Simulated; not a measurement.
# As8Pr4Ag4, LDA: a self-consistent calculation at fixed positions

Program: an electronic-structure code (development build), plane waves with its own PAW datasets. The cell is strained, with displaced atoms. It was generated, and needn't be a real material.

## Input

Lengths are in Å, energies in eV and positions fractional. Keys for the starting density, mixing and convergence are left out.

```yaml
crystal:
  lattice:
    - [20.625078, -0.412987, 0.392865]
    - [-0.078717, 4.060303, 0.089781]
    - [0.076028, 0.091156, 4.060484]
  atoms:
    - { symbol: As, position: [0.000382, 0.244887, 0.196102] }
    - { symbol: As, position: [0.495814, 0.741913, 0.719671] }
    - { symbol: As, position: [0.502442, 0.244008, 0.287395] }
    - { symbol: As, position: [0.997016, 0.75935, 0.783822] }
    - { symbol: Pr, position: [0.118773, 0.239942, 0.71011] }
    - { symbol: Pr, position: [0.386387, 0.744085, 0.21864] }
    - { symbol: Pr, position: [0.61128, 0.254976, 0.765452] }
    - { symbol: Pr, position: [0.881104, 0.734429, 0.285955] }
    - { symbol: Ag, position: [0.251659, 0.246357, 0.193325] }
    - { symbol: Ag, position: [0.249081, 0.761803, 0.715472] }
    - { symbol: Ag, position: [0.745046, 0.280803, 0.312871] }
    - { symbol: Ag, position: [0.745913, 0.738534, 0.771682] }
    - { symbol: As, position: [0.336509, 0.245922, 0.739402] }
    - { symbol: As, position: [0.164328, 0.770036, 0.212892] }
    - { symbol: As, position: [0.838467, 0.278016, 0.785185] }
    - { symbol: As, position: [0.664959, 0.735919, 0.283406] }
kpoints:
  mp_grid: { grid: [1, 5, 5], shift: [0.0, 0.5, 0.5] }
magnetization:
  spin_polarized: false
scf:
  occupations: { method: fermi_dirac }
  lower_state_search: "off"
hamiltonian:
  pseudopotentials: { kind: paw }
  xc: lda
basis:
  ecutwfc: 420
```

## Result

- Free energy: -95040.6828 eV per cell, -5940.0427 eV per atom (its zero depends on the PAW datasets)
- Energy extrapolated to zero smearing: -95039.8103 eV per cell
- Valence electrons: 248
- k-points at the start of the run: 13
- Spin: not polarised

Electrons near each atom are the smooth valence density's integral over a sphere (radii in Å: As 1.40, Pr 1.40, Ag 1.40). The spheres may overlap, only waves up to 11 Å⁻¹ are summed, and the values aren't ionic charges.

| Atom | Electrons |
|---|---|
| As 1 | 13.98 |
| As 2 | 14.02 |
| As 3 | 14.01 |
| As 4 | 13.98 |
| Pr 5 | 10.43 |
| Pr 6 | 10.44 |
| Pr 7 | 10.46 |
| Pr 8 | 10.46 |
| Ag 9 | 18.26 |
| Ag 10 | 18.23 |
| Ag 11 | 18.24 |
| Ag 12 | 18.24 |
| As 13 | 14.21 |
| As 14 | 14.21 |
| As 15 | 14.15 |
| As 16 | 14.24 |

Long-wave Fourier components of the smooth valence density, as its integral over the cell times exp(-iG·r), in electrons:

| h k l | d, Å | Re | Im |
|---|---|---|---|
| 1 0 0 | 20.602 | -1.62 | -0.13 |
| 2 0 0 | 10.301 | -36.6 | -0.69 |
| 3 0 0 | 6.867 | 1.14 | 0.91 |
| 4 0 0 | 5.150 | 50.7 | 5.03 |
| 5 0 0 | 4.120 | -3.95 | 0.39 |
| 0 0 1 | 4.055 | 0.33 | 2.47 |
| 0 1 0 | 4.055 | -3.78 | 0.21 |
| 1 -1 0 | 4.009 | 2.37 | -10.8 |
| 1 0 1 | 4.009 | 11.9 | -7.30 |
| 1 0 -1 | 3.950 | 10.9 | -7.95 |
| 1 1 0 | 3.948 | 0.85 | -9.97 |
| 2 -1 0 | 3.826 | -6.19 | -1.97 |
| 2 0 1 | 3.825 | -10.0 | 2.27 |
| 2 0 -1 | 3.724 | 14.8 | 3.12 |

This state isn't known to be the ground state.
